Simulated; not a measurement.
# Nb2O10P2, PBE: a self-consistent calculation at fixed positions

Program: an electronic-structure code (development build), plane waves with its own PAW datasets. The cell is disordered. It was generated, and needn't be a real material.

## Input

Lengths are in Å, energies in eV and positions fractional. Keys for the starting density, mixing and convergence are left out.

```yaml
crystal:
  lattice:
    - [5.174316, 0.077523, 0.52871]
    - [-0.349027, 6.067066, -0.218807]
    - [0.223325, -1.088337, 5.601768]
  atoms:
    - { symbol: Nb, position: [0.990399, 0.292837, 0.052608] }
    - { symbol: Nb, position: [0.545139, 0.184188, 0.669243] }
    - { symbol: O, position: [0.567788, 0.066219, 0.189811] }
    - { symbol: O, position: [0.280201, 0.562138, 0.820914] }
    - { symbol: P, position: [0.670671, 0.637859, 0.946122] }
    - { symbol: P, position: [0.215283, 0.735344, 0.257372] }
    - { symbol: O, position: [0.070178, 0.029773, 0.611534] }
    - { symbol: O, position: [0.478825, 0.457252, 0.38102] }
    - { symbol: O, position: [0.07943, 0.85299, 0.951551] }
    - { symbol: O, position: [0.931547, 0.444065, 0.529622] }
    - { symbol: O, position: [0.29678, 0.793353, 0.639507] }
    - { symbol: O, position: [0.854794, 0.764056, 0.624561] }
    - { symbol: O, position: [0.905355, 0.991916, 0.320265] }
    - { symbol: O, position: [0.670237, 0.739537, 0.346754] }
kpoints:
  mp_grid: { grid: [4, 3, 3], shift: [0.0, 0.0, 0.0] }
magnetization:
  spin_polarized: false
scf:
  occupations: { method: tetrahedron }
  lower_state_search: "off"
hamiltonian:
  pseudopotentials: { kind: paw }
  xc: pbe
basis:
  ecutwfc: 420
```

## Result

- Free energy: -16252.7892 eV per cell, -1160.9135 eV per atom (its zero depends on the PAW datasets)
- Valence electrons: 96
- k-points at the start of the run: 19
- Spin: not polarised

Electrons near each atom are the smooth valence density's integral over a sphere (radii in Å: Nb 1.40, O 0.95, P 1.39). The spheres may overlap, only waves up to 11 Å⁻¹ are summed, and the values aren't ionic charges.

| Atom | Electrons |
|---|---|
| Nb 1 | 10.65 |
| Nb 2 | 10.61 |
| O 3 | 5.30 |
| O 4 | 5.34 |
| P 5 | 3.98 |
| P 6 | 3.94 |
| O 7 | 5.33 |
| O 8 | 5.27 |
| O 9 | 5.34 |
| O 10 | 5.29 |
| O 11 | 5.30 |
| O 12 | 5.28 |
| O 13 | 5.34 |
| O 14 | 5.29 |

Long-wave Fourier components of the smooth valence density, as its integral over the cell times exp(-iG·r), in electrons:

| h k l | d, Å | Re | Im |
|---|---|---|---|
| 0 1 0 | 5.921 | 3.87 | 3.00 |
| 0 0 1 | 5.515 | -8.85 | 4.12 |
| 1 0 0 | 5.153 | 6.27 | 3.46 |
| 0 1 -1 | 4.578 | -0.54 | -3.20 |
| 1 0 1 | 4.033 | 16.4 | -5.00 |
| 1 -1 0 | 3.917 | -0.78 | 0.45 |
| 1 1 0 | 3.857 | 7.90 | 4.94 |
| 0 1 1 | 3.649 | -2.84 | -5.82 |
| 1 -1 1 | 3.645 | 5.17 | 2.41 |
| 1 0 -1 | 3.544 | -3.12 | -6.12 |
| 1 1 -1 | 3.237 | 4.45 | -6.92 |
| 1 1 1 | 3.090 | -3.93 | 0.31 |
| 0 2 0 | 2.960 | -3.70 | 1.08 |
| 0 2 -1 | 2.892 | -8.46 | 7.02 |

This state isn't known to be the ground state.
